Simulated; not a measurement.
# Sr2Ir4, BLYP: a self-consistent calculation at fixed positions

Program: an electronic-structure code (development build), plane waves with its own PAW datasets. The cell matches entry 1523825 of the Crystallography Open Database, at 0.977 times its volume per atom.

## Input

Lengths are in Å, energies in eV and positions fractional. Keys for the starting density, mixing and convergence are left out.

```yaml
crystal:
  lattice:
    - [0.0, 3.893939, 3.893939]
    - [3.893939, 0.0, 3.893939]
    - [3.893939, 3.893939, 0.0]
  atoms:
    - { symbol: Sr, position: [0.0, 0.0, 0.0] }
    - { symbol: Sr, position: [0.25, 0.25, 0.25] }
    - { symbol: Ir, position: [0.625, 0.625, 0.625] }
    - { symbol: Ir, position: [0.125, 0.625, 0.625] }
    - { symbol: Ir, position: [0.625, 0.625, 0.125] }
    - { symbol: Ir, position: [0.625, 0.125, 0.625] }
kpoints:
  mp_grid: { grid: [4, 4, 4], shift: [0.0, 0.0, 0.0] }
magnetization:
  spin_polarized: false
scf:
  occupations: { method: fermi_dirac }
  lower_state_search: "off"
hamiltonian:
  pseudopotentials: { kind: paw }
  xc: blyp
basis:
  ecutwfc: 420
```

## Result

- Free energy: -54958.8976 eV per cell, -9159.8163 eV per atom (its zero depends on the PAW datasets)
- Energy extrapolated to zero smearing: -54958.8022 eV per cell
- Valence electrons: 88
- k-points at the start of the run: 8
- Spin: not polarised

Electrons near each atom are the smooth valence density's integral over a sphere (radii in Å: Sr 1.40, Ir 1.40). The spheres may overlap, only waves up to 11 Å⁻¹ are summed, and the values aren't ionic charges.

| Atom | Electrons |
|---|---|
| Sr 1 | 8.21 |
| Sr 2 | 8.21 |
| Ir 3 | 15.97 |
| Ir 4 | 15.97 |
| Ir 5 | 15.97 |
| Ir 6 | 15.97 |

Long-wave Fourier components of the smooth valence density, as its integral over the cell times exp(-iG·r), in electrons:

| h k l | d, Å | Re | Im |
|---|---|---|---|
| 0 1 0 | 4.496 | -12.0 | 12.0 |
| 1 0 0 | 4.496 | -12.0 | 12.0 |
| 0 0 1 | 4.496 | -12.0 | 12.0 |
| 1 1 1 | 4.496 | -12.0 | -12.0 |
| 1 -1 0 | 2.753 | 8.09 | 0.00 |
| 0 1 -1 | 2.753 | 8.09 | 0.00 |
| 1 0 -1 | 2.753 | 8.09 | 0.00 |
| 1 1 2 | 2.753 | 8.09 | 0.00 |
| 1 2 1 | 2.753 | 8.09 | 0.00 |
| 2 1 1 | 2.753 | 8.09 | 0.00 |
| 0 2 1 | 2.348 | 13.8 | 13.8 |
| 1 1 -1 | 2.348 | 13.8 | -13.8 |
| 1 2 0 | 2.348 | 13.8 | 13.8 |
| 2 0 1 | 2.348 | 13.8 | 13.8 |

This state isn't known to be the ground state.
